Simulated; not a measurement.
# F6TiRb2In, RPBE: a self-consistent calculation at fixed positions

Program: an electronic-structure code (development build), plane waves with its own PAW datasets. The cell is a known structure type with other elements put in, at an estimated volume. It was generated, and needn't be a real material.

## Input

Lengths are in Å, energies in eV and positions fractional. Keys for the starting density, mixing and convergence are left out.

```yaml
crystal:
  lattice:
    - [0.0, 4.425213, 4.425213]
    - [4.425213, 0.0, 4.425213]
    - [4.425213, 4.425213, 0.0]
  atoms:
    - { symbol: F, position: [0.7807, 0.2193, 0.2193] }
    - { symbol: F, position: [0.2193, 0.7807, 0.2193] }
    - { symbol: F, position: [0.2193, 0.7807, 0.7807] }
    - { symbol: F, position: [0.7807, 0.2193, 0.7807] }
    - { symbol: F, position: [0.2193, 0.2193, 0.7807] }
    - { symbol: F, position: [0.7807, 0.7807, 0.2193] }
    - { symbol: Ti, position: [0.0, 0.0, 0.0] }
    - { symbol: Rb, position: [0.25, 0.25, 0.25] }
    - { symbol: Rb, position: [0.75, 0.75, 0.75] }
    - { symbol: In, position: [0.5, 0.5, 0.5] }
kpoints:
  mp_grid: { grid: [4, 4, 4], shift: [0.0, 0.0, 0.0] }
magnetization:
  spin_polarized: false
scf:
  occupations: { method: fermi_dirac }
  lower_state_search: "off"
hamiltonian:
  pseudopotentials: { kind: paw }
  xc: rpbe
basis:
  ecutwfc: 420
```

## Result

- Free energy: -19531.4367 eV per cell, -1953.1437 eV per atom (its zero depends on the PAW datasets)
- Energy extrapolated to zero smearing: -19531.3040 eV per cell
- Valence electrons: 85
- k-points at the start of the run: 8
- Spin: not polarised

Electrons near each atom are the smooth valence density's integral over a sphere (radii in Å: F 0.96, Ti 1.40, Rb 1.40, In 1.40). The spheres may overlap, only waves up to 11 Å⁻¹ are summed, and the values aren't ionic charges.

| Atom | Electrons |
|---|---|
| F 1 | 6.74 |
| F 2 | 6.74 |
| F 3 | 6.74 |
| F 4 | 6.74 |
| F 5 | 6.74 |
| F 6 | 6.74 |
| Ti 7 | 11.93 |
| Rb 8 | 7.46 |
| Rb 9 | 7.46 |
| In 10 | 11.36 |

Long-wave Fourier components of the smooth valence density, as its integral over the cell times exp(-iG·r), in electrons:

| h k l | d, Å | Re | Im |
|---|---|---|---|
| 0 0 1 | 5.110 | 6.73 | 0.00 |
| 0 1 0 | 5.110 | 6.73 | 0.00 |
| 1 0 0 | 5.110 | 6.73 | 0.00 |
| 1 1 1 | 5.110 | 6.73 | 0.00 |
| 0 1 1 | 4.425 | 20.5 | 0.00 |
| 1 0 1 | 4.425 | 20.5 | 0.00 |
| 1 1 0 | 4.425 | 20.5 | 0.00 |
| 0 1 -1 | 3.129 | 14.5 | 0.00 |
| 1 0 -1 | 3.129 | 14.5 | 0.00 |
| 1 1 2 | 3.129 | 14.5 | 0.00 |
| 1 2 1 | 3.129 | 14.5 | 0.00 |
| 1 -1 0 | 3.129 | 14.5 | 0.00 |
| 2 1 1 | 3.129 | 14.5 | 0.00 |
| 0 1 2 | 2.668 | -1.92 | 0.00 |

This state isn't known to be the ground state.
